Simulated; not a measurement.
# ZrF6Cs2, a composed functional: a self-consistent calculation at fixed positions

Program: an electronic-structure code (development build), plane waves with its own PAW datasets. The cell is a slab in vacuum. It was generated, and needn't be a real material.

## Input

Lengths are in Å, energies in eV and positions fractional. Keys for the starting density, mixing and convergence are left out.

```yaml
crystal:
  lattice:
    - [8.513654, 0.0, 0.0]
    - [2.544266, -5.957868, 0.0]
    - [0.0, 0.0, 19.76711263]
  atoms:
    - { symbol: Zr, position: [0.670082, 0.21111, 0.53591804] }
    - { symbol: F, position: [0.400701, 0.329672, 0.50440885] }
    - { symbol: F, position: [0.098861, 0.169598, 0.43000716] }
    - { symbol: F, position: [0.120989, 0.691191, 0.43139756] }
    - { symbol: F, position: [0.918982, 0.061509, 0.56999284] }
    - { symbol: F, position: [0.644853, 0.425547, 0.46090161] }
    - { symbol: F, position: [0.630067, 0.948, 0.46976958] }
    - { symbol: Cs, position: [0.977307, 0.526086, 0.54048075] }
    - { symbol: Cs, position: [0.361402, 0.809932, 0.52172312] }
kpoints:
  mp_grid: { grid: [3, 3, 1], shift: [0.0, 0.5, 0.0] }
magnetization:
  spin_polarized: false
scf:
  occupations: { method: fermi_dirac }
  lower_state_search: "off"
hamiltonian:
  pseudopotentials: { kind: paw }
  xc: { exchange: r2scan, correlation: pbesol }
efield:
  axis: 3
  dipole_correction: true
basis:
  ecutwfc: 500
```

## Result

- Free energy: -20464.3967 eV per cell, -2273.8219 eV per atom (its zero depends on the PAW datasets)
- Energy extrapolated to zero smearing: -20464.2498 eV per cell
- Valence electrons: 72
- k-points at the start of the run: 5
- Spin: not polarised

Electrons near each atom are the smooth valence density's integral over a sphere (radii in Å: Zr 1.40, F 0.96, Cs 1.40). The spheres may overlap, only waves up to 11 Å⁻¹ are summed, and the values aren't ionic charges.

| Atom | Electrons |
|---|---|
| Zr 1 | 9.83 |
| F 2 | 6.68 |
| F 3 | 6.55 |
| F 4 | 6.56 |
| F 5 | 6.72 |
| F 6 | 6.70 |
| F 7 | 6.64 |
| Cs 8 | 6.66 |
| Cs 9 | 6.67 |

Long-wave Fourier components of the smooth valence density, as its integral over the cell times exp(-iG·r), in electrons:

| h k l | d, Å | Re | Im |
|---|---|---|---|
| 0 0 1 | 19.767 | -68.0 | -0.23 |
| 0 0 2 | 9.884 | 56.9 | 0.56 |
| 1 0 0 | 7.830 | -0.07 | 5.07 |
| 1 0 1 | 7.279 | -2.76 | -5.25 |
| 1 0 -1 | 7.279 | 5.75 | -4.89 |
| 0 0 3 | 6.589 | -41.4 | -0.90 |
| 1 0 2 | 6.137 | 1.92 | 5.18 |
| 1 0 -2 | 6.137 | -12.7 | 4.91 |
| 1 1 0 | 6.014 | 11.2 | 8.13 |
| 0 1 0 | 5.958 | 2.45 | -10.9 |
| 1 1 1 | 5.754 | -11.7 | -5.89 |
| 1 1 -1 | 5.754 | -8.74 | -10.1 |
| 0 1 1 | 5.704 | -0.05 | 12.0 |
| 0 1 -1 | 5.704 | -3.95 | 8.78 |

This state isn't known to be the ground state.
